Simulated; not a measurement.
# MnK2F6, PBE +U: a self-consistent calculation at fixed positions

Program: an electronic-structure code (development build), plane waves with its own PAW datasets. The cell is a known structure type with other elements put in, at an estimated volume. It was generated, and needn't be a real material.

## Input

Lengths are in Å, energies in eV and positions fractional. Keys for the starting density, mixing and convergence are left out.

```yaml
crystal:
  lattice:
    - [0.0, 4.08261228, 4.08261228]
    - [4.08261228, 0.0, 4.08261228]
    - [4.08261228, 4.08261228, 0.0]
  atoms:
    - { symbol: Mn, position: [0.0, 0.0, 0.0], spin: 3.0 }
    - { symbol: K, position: [0.25, 0.25, 0.25] }
    - { symbol: K, position: [0.75, 0.75, 0.75] }
    - { symbol: F, position: [0.778545643, 0.221454357, 0.221454357] }
    - { symbol: F, position: [0.221454357, 0.778545643, 0.778545643] }
    - { symbol: F, position: [0.221454357, 0.778545643, 0.221454357] }
    - { symbol: F, position: [0.778545643, 0.221454357, 0.778545643] }
    - { symbol: F, position: [0.221454357, 0.221454357, 0.778545643] }
    - { symbol: F, position: [0.778545643, 0.778545643, 0.221454357] }
kpoints:
  mp_grid: { grid: [4, 4, 4], shift: [0.0, 0.0, 0.0] }
magnetization:
  spin_polarized: true
scf:
  occupations: { method: fermi_dirac }
hamiltonian:
  pseudopotentials: { kind: paw }
  xc: pbe
  hubbard:
    projectors: all-electron-ortho-atomic
    sites: [{ species: Mn, l: d, u_eff: 6.24 }]
basis:
  ecutwfc: 420
```

## Result

- Free energy: -11828.3104 eV per cell, -1314.2567 eV per atom (its zero depends on the PAW datasets)
- Energy extrapolated to zero smearing: -11828.3104 eV per cell
- Valence electrons: 75
- k-points at the start of the run: 8
- Spin: collinear
- Total spin moment of the cell: about 3.0 μB

Electrons near each atom are the smooth valence density's integral over a sphere (radii in Å: Mn 1.40, K 1.40, F 0.96). The spheres may overlap, only waves up to 11 Å⁻¹ are summed, and the values aren't ionic charges. The spin moments are the program's own, from other spheres that don't overlap.

| Atom | Electrons | Spin moment, μB |
|---|---|---|
| Mn 1 | 16.59 | 2.62 |
| K 2 | 7.82 | 0.00 |
| K 3 | 7.82 | 0.00 |
| F 4 | 6.73 | -0.02 |
| F 5 | 6.73 | -0.02 |
| F 6 | 6.73 | -0.02 |
| F 7 | 6.73 | -0.02 |
| F 8 | 6.73 | -0.02 |
| F 9 | 6.73 | -0.02 |

Eigenvalues of the Hubbard occupation matrices (spin up; spin down):

- Mn 1 3d: 0.46 0.46 0.99 0.99 0.99; 0.11 0.11 0.11 0.28 0.28

Long-wave Fourier components of the smooth valence density, as its integral over the cell times exp(-iG·r), in electrons:

| h k l | d, Å | Re | Im |
|---|---|---|---|
| 0 0 1 | 4.714 | 19.1 | 0.00 |
| 0 1 0 | 4.714 | 19.1 | 0.00 |
| 1 0 0 | 4.714 | 19.1 | 0.00 |
| 1 1 1 | 4.714 | 19.1 | 0.00 |
| 0 1 1 | 4.083 | 12.2 | 0.00 |
| 1 0 1 | 4.083 | 12.2 | 0.00 |
| 1 1 0 | 4.083 | 12.2 | 0.00 |
| 0 1 -1 | 2.887 | 10.2 | 0.00 |
| 1 0 -1 | 2.887 | 10.2 | 0.00 |
| 1 1 2 | 2.887 | 10.2 | 0.00 |
| 1 2 1 | 2.887 | 10.2 | 0.00 |
| 1 -1 0 | 2.887 | 10.2 | 0.00 |
| 2 1 1 | 2.887 | 10.2 | 0.00 |
| 0 1 2 | 2.462 | 7.31 | 0.00 |

This state isn't known to be the ground state.
